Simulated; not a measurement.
# F4Cd2Ag, B3LYP: a self-consistent calculation at fixed positions

Program: an electronic-structure code (development build), plane waves with its own PAW datasets. The cell is a known structure type with other elements put in, then strained and with its atoms displaced. It was generated, and needn't be a real material.

## Input

Lengths are in Å, energies in eV and positions fractional. Keys for the starting density, mixing and convergence are left out.

```yaml
crystal:
  lattice:
    - [-0.047578, 4.232049, 0.01621]
    - [4.334653, -0.047578, -0.059425]
    - [2.235587, 2.067126, -6.158682]
  atoms:
    - { symbol: F, position: [0.156606, 0.111953, 0.701692] }
    - { symbol: F, position: [0.801792, 0.858323, 0.290194] }
    - { symbol: Cd, position: [0.372379, 0.409034, 0.269244] }
    - { symbol: Cd, position: [0.600957, 0.607138, 0.725622] }
    - { symbol: F, position: [0.500643, 0.991688, 0.957976] }
    - { symbol: F, position: [0.001429, 0.532103, 0.981797] }
    - { symbol: Ag, position: [0.014236, 0.964532, 0.001979] }
kpoints:
  mp_grid: { grid: [3, 3, 2], shift: [0, 0, 0] }
magnetization:
  spin_polarized: false
scf:
  occupations: { method: gaussian, width: 0.1227 }
hamiltonian:
  pseudopotentials: { kind: paw }
  xc: b3lyp
basis:
  ecutwfc: 420
```

## Result

The hybrid ran on the mesh above. Its free energy and density were then corrected to a 5×5×3 mesh, by adding the change that a BLYP run showed between the two meshes.

- Free energy: -27378.0607 eV per cell, -3911.1515 eV per atom (its zero depends on the PAW datasets)
- Valence electrons: 87
- k-points at the start of the run: 10
- Spin: not polarised

Electrons near each atom are the smooth valence density's integral over a sphere (radii in Å: F 0.96, Cd 1.40, Ag 1.40). The spheres may overlap, only waves up to 11 Å⁻¹ are summed, and the values aren't ionic charges.

| Atom | Electrons |
|---|---|
| F 1 | 6.77 |
| F 2 | 6.79 |
| Cd 3 | 18.46 |
| Cd 4 | 18.35 |
| F 5 | 6.77 |
| F 6 | 6.78 |
| Ag 7 | 19.16 |

Long-wave Fourier components of the smooth valence density, as its integral over the cell times exp(-iG·r), in electrons:

| h k l | d, Å | Re | Im |
|---|---|---|---|
| 0 0 1 | 6.135 | 21.4 | 2.06 |
| 0 1 1 | 4.122 | 5.72 | 6.87 |
| 0 1 0 | 4.049 | -2.26 | 6.84 |
| 1 0 0 | 4.009 | -3.32 | -2.65 |
| 1 0 1 | 3.991 | 6.84 | -2.66 |
| 0 0 2 | 3.068 | -12.6 | 2.44 |
| 1 -1 0 | 3.061 | 38.5 | -0.57 |
| 0 1 2 | 3.018 | 26.2 | 3.33 |
| 1 1 1 | 2.994 | 37.4 | 4.28 |
| 1 0 -1 | 2.952 | 21.9 | 0.06 |
| 0 1 -1 | 2.933 | 20.8 | 1.54 |
| 1 0 2 | 2.930 | 27.5 | -1.84 |
| 1 -1 -1 | 2.767 | -10.7 | -2.95 |
| 1 -1 1 | 2.711 | 0.34 | -6.45 |

This state isn't known to be the ground state.
